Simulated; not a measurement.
# Ni4Te2, r2SCAN: a self-consistent calculation at fixed positions

Program: an electronic-structure code (development build), plane waves with its own PAW datasets. The cell is a known structure type with other elements put in, at an estimated volume. It was generated, and needn't be a real material.

## Input

Lengths are in Å, energies in eV and positions fractional. Keys for the starting density, mixing and convergence are left out.

```yaml
crystal:
  lattice:
    - [3.648858, 0.0, 0.0]
    - [0.0, 3.648858, 0.0]
    - [0.0, 0.0, 7.444563]
  atoms:
    - { symbol: Ni, position: [0.0, 0.0, 0.0] }
    - { symbol: Ni, position: [0.5, 0.5, 0.0] }
    - { symbol: Ni, position: [0.5, 0.0, 0.63] }
    - { symbol: Ni, position: [0.0, 0.5, 0.37] }
    - { symbol: Te, position: [0.5, 0.0, 0.27] }
    - { symbol: Te, position: [0.0, 0.5, 0.73] }
kpoints:
  mp_grid: { grid: [5, 5, 3], shift: [0.5, 0.5, 0.0] }
magnetization:
  spin_polarized: false
scf:
  occupations: { method: gaussian, width: 0.0159 }
  lower_state_search: "off"
hamiltonian:
  pseudopotentials: { kind: paw }
  xc: r2scan
basis:
  ecutwfc: 500
```

## Result

- Free energy: -37369.2235 eV per cell, -6228.2039 eV per atom (its zero depends on the PAW datasets)
- Energy extrapolated to zero smearing: -37369.2218 eV per cell
- Valence electrons: 104
- k-points at the start of the run: 12
- Spin: not polarised

Electrons near each atom are the smooth valence density's integral over a sphere (radii in Å: Ni 1.38, Te 1.40). The spheres may overlap, only waves up to 11 Å⁻¹ are summed, and the values aren't ionic charges.

| Atom | Electrons |
|---|---|
| Ni 1 | 17.60 |
| Ni 2 | 17.60 |
| Ni 3 | 17.47 |
| Ni 4 | 17.47 |
| Te 5 | 14.24 |
| Te 6 | 14.24 |

Long-wave Fourier components of the smooth valence density, as its integral over the cell times exp(-iG·r), in electrons:

| h k l | d, Å | Re | Im |
|---|---|---|---|
| 0 0 1 | 7.445 | 7.21 | 0.00 |
| 0 0 2 | 3.722 | 6.67 | 0.00 |
| 0 1 1 | 3.276 | 0.00 | 0.77 |
| 0 1 -1 | 3.276 | 0.00 | -0.77 |
| 1 0 1 | 3.276 | 0.00 | -0.77 |
| 1 0 -1 | 3.276 | 0.00 | 0.77 |
| 0 1 2 | 2.606 | 0.00 | -21.2 |
| 0 1 -2 | 2.606 | 0.00 | 21.2 |
| 1 0 2 | 2.606 | 0.00 | 21.2 |
| 1 0 -2 | 2.606 | 0.00 | -21.2 |
| 1 1 0 | 2.580 | -16.2 | 0.00 |
| 1 -1 0 | 2.580 | -16.2 | 0.00 |
| 0 0 3 | 2.482 | 49.3 | 0.00 |
| 1 1 1 | 2.438 | 42.8 | 0.00 |

This state isn't known to be the ground state.
